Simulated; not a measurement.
# Si2CaCo2, HSE06: a self-consistent calculation at fixed positions

Program: an electronic-structure code (development build), plane waves with its own PAW datasets. The cell is a known structure type with other elements put in, at an estimated volume. It was generated, and needn't be a real material.

## Input

Lengths are in Å, energies in eV and positions fractional. Keys for the starting density, mixing and convergence are left out.

```yaml
crystal:
  lattice:
    - [0.0, 3.98663815, 0.0]
    - [3.98663815, 0.0, 0.0]
    - [1.99331857, 1.99331857, -4.93395801]
  atoms:
    - { symbol: Si, position: [0.384, 0.384, 0.232] }
    - { symbol: Si, position: [0.616, 0.616, 0.768] }
    - { symbol: Ca, position: [0.0, 0.0, 0.0] }
    - { symbol: Co, position: [0.75, 0.25, 0.5], spin: 3.0 }
    - { symbol: Co, position: [0.25, 0.75, 0.5], spin: -3.0 }
kpoints:
  mp_grid: { grid: [5, 5, 4], shift: [0, 0, 0] }
magnetization:
  spin_polarized: true
scf:
  occupations: { method: gaussian, width: 0.2848 }
hamiltonian:
  pseudopotentials: { kind: paw }
  xc: hse06
basis:
  ecutwfc: 420
```

## Result

- Free energy: -13340.5800 eV per cell, -2668.1160 eV per atom (its zero depends on the PAW datasets)
- Energy extrapolated to zero smearing: -13340.5574 eV per cell
- Valence electrons: 52
- k-points at the start of the run: 33
- Spin: collinear
- Total spin moment of the cell: about 0.0 μB

Electrons near each atom are the smooth valence density's integral over a sphere (radii in Å: Si 1.40, Ca 1.40, Co 1.39). The spheres may overlap, only waves up to 11 Å⁻¹ are summed, and the values aren't ionic charges. The spin moments are the program's own, from other spheres that don't overlap.

| Atom | Electrons | Spin moment, μB |
|---|---|---|
| Si 1 | 3.68 | 0.00 |
| Si 2 | 3.68 | 0.00 |
| Ca 3 | 8.56 | 0.00 |
| Co 4 | 16.67 | 1.80 |
| Co 5 | 16.67 | -1.80 |

Long-wave Fourier components of the smooth valence density, as its integral over the cell times exp(-iG·r), in electrons:

| h k l | d, Å | Re | Im |
|---|---|---|---|
| 0 0 1 | 4.934 | -21.8 | 0.00 |
| 0 1 0 | 3.696 | 3.99 | 0.00 |
| 0 1 1 | 3.696 | 3.99 | 0.00 |
| 1 0 0 | 3.696 | 3.99 | 0.00 |
| 1 0 1 | 3.696 | 3.99 | 0.00 |
| 1 1 1 | 2.819 | -17.2 | 0.00 |
| 1 -1 0 | 2.819 | -17.2 | 0.00 |
| 0 1 2 | 2.537 | 5.43 | 0.00 |
| 0 1 -1 | 2.537 | 5.42 | 0.00 |
| 1 0 2 | 2.537 | 5.43 | 0.00 |
| 1 0 -1 | 2.537 | 5.42 | 0.00 |
| 0 0 2 | 2.467 | 26.0 | 0.00 |
| 1 -1 1 | 2.448 | 27.0 | 0.00 |
| 1 -1 -1 | 2.448 | 27.0 | 0.00 |

This state isn't known to be the ground state.
